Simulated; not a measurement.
# CsSbF6, r2SCAN: a self-consistent calculation at fixed positions

Program: an electronic-structure code (development build), plane waves with its own PAW datasets. The cell is strained, with displaced atoms. It was generated, and needn't be a real material.

## Input

Lengths are in Å, energies in eV and positions fractional. Keys for the starting density, mixing and convergence are left out.

```yaml
crystal:
  lattice:
    - [3.868893, 2.238243, 2.701273]
    - [-3.864903, 2.234503, 2.698645]
    - [-0.001243, -4.465322, 2.693807]
  atoms:
    - { symbol: Cs, position: [0.488891, 0.475366, 0.481363] }
    - { symbol: Sb, position: [0.957885, 0.972109, 0.006189] }
    - { symbol: F, position: [0.18261, 0.287427, 0.918046] }
    - { symbol: F, position: [0.91558, 0.203073, 0.287263] }
    - { symbol: F, position: [0.270805, 0.903134, 0.219988] }
    - { symbol: F, position: [0.805973, 0.650482, 0.090542] }
    - { symbol: F, position: [0.080756, 0.755552, 0.73701] }
    - { symbol: F, position: [0.716676, 0.112044, 0.797352] }
kpoints:
  mp_grid: { grid: [4, 4, 4], shift: [0.5, 0.0, 0.5] }
magnetization:
  spin_polarized: false
scf:
  occupations: { method: fermi_dirac }
  lower_state_search: "off"
hamiltonian:
  pseudopotentials: { kind: paw }
  xc: r2scan
basis:
  ecutwfc: 500
```

## Result

- Free energy: -17047.6472 eV per cell, -2130.9559 eV per atom (its zero depends on the PAW datasets)
- Energy extrapolated to zero smearing: -17047.6472 eV per cell
- Valence electrons: 66
- k-points at the start of the run: 32
- Spin: not polarised

Electrons near each atom are the smooth valence density's integral over a sphere (radii in Å: Cs 1.40, Sb 1.40, F 0.96). The spheres may overlap, only waves up to 11 Å⁻¹ are summed, and the values aren't ionic charges.

| Atom | Electrons |
|---|---|
| Cs 1 | 6.69 |
| Sb 2 | 14.18 |
| F 3 | 6.72 |
| F 4 | 6.79 |
| F 5 | 6.74 |
| F 6 | 6.75 |
| F 7 | 6.75 |
| F 8 | 6.79 |

Long-wave Fourier components of the smooth valence density, as its integral over the cell times exp(-iG·r), in electrons:

| h k l | d, Å | Re | Im |
|---|---|---|---|
| 1 0 0 | 5.166 | 19.4 | 2.67 |
| 0 1 0 | 5.160 | 12.7 | -0.20 |
| 0 0 1 | 5.157 | 18.0 | -1.44 |
| 1 0 -1 | 3.870 | 15.9 | 2.96 |
| 0 1 -1 | 3.867 | 10.9 | 2.41 |
| 1 -1 0 | 3.867 | 9.71 | -1.13 |
| 1 1 0 | 3.467 | 13.8 | 3.17 |
| 1 0 1 | 3.463 | 14.9 | 2.80 |
| 0 1 1 | 3.462 | 11.9 | 0.91 |
| 1 1 -1 | 3.098 | 13.7 | 3.51 |
| 1 -1 -1 | 3.094 | 11.8 | 1.52 |
| 1 -1 1 | 3.093 | 9.32 | -2.48 |
| 1 1 1 | 2.698 | -20.3 | 0.35 |
| 2 0 0 | 2.583 | -2.77 | 3.05 |

This state isn't known to be the ground state.
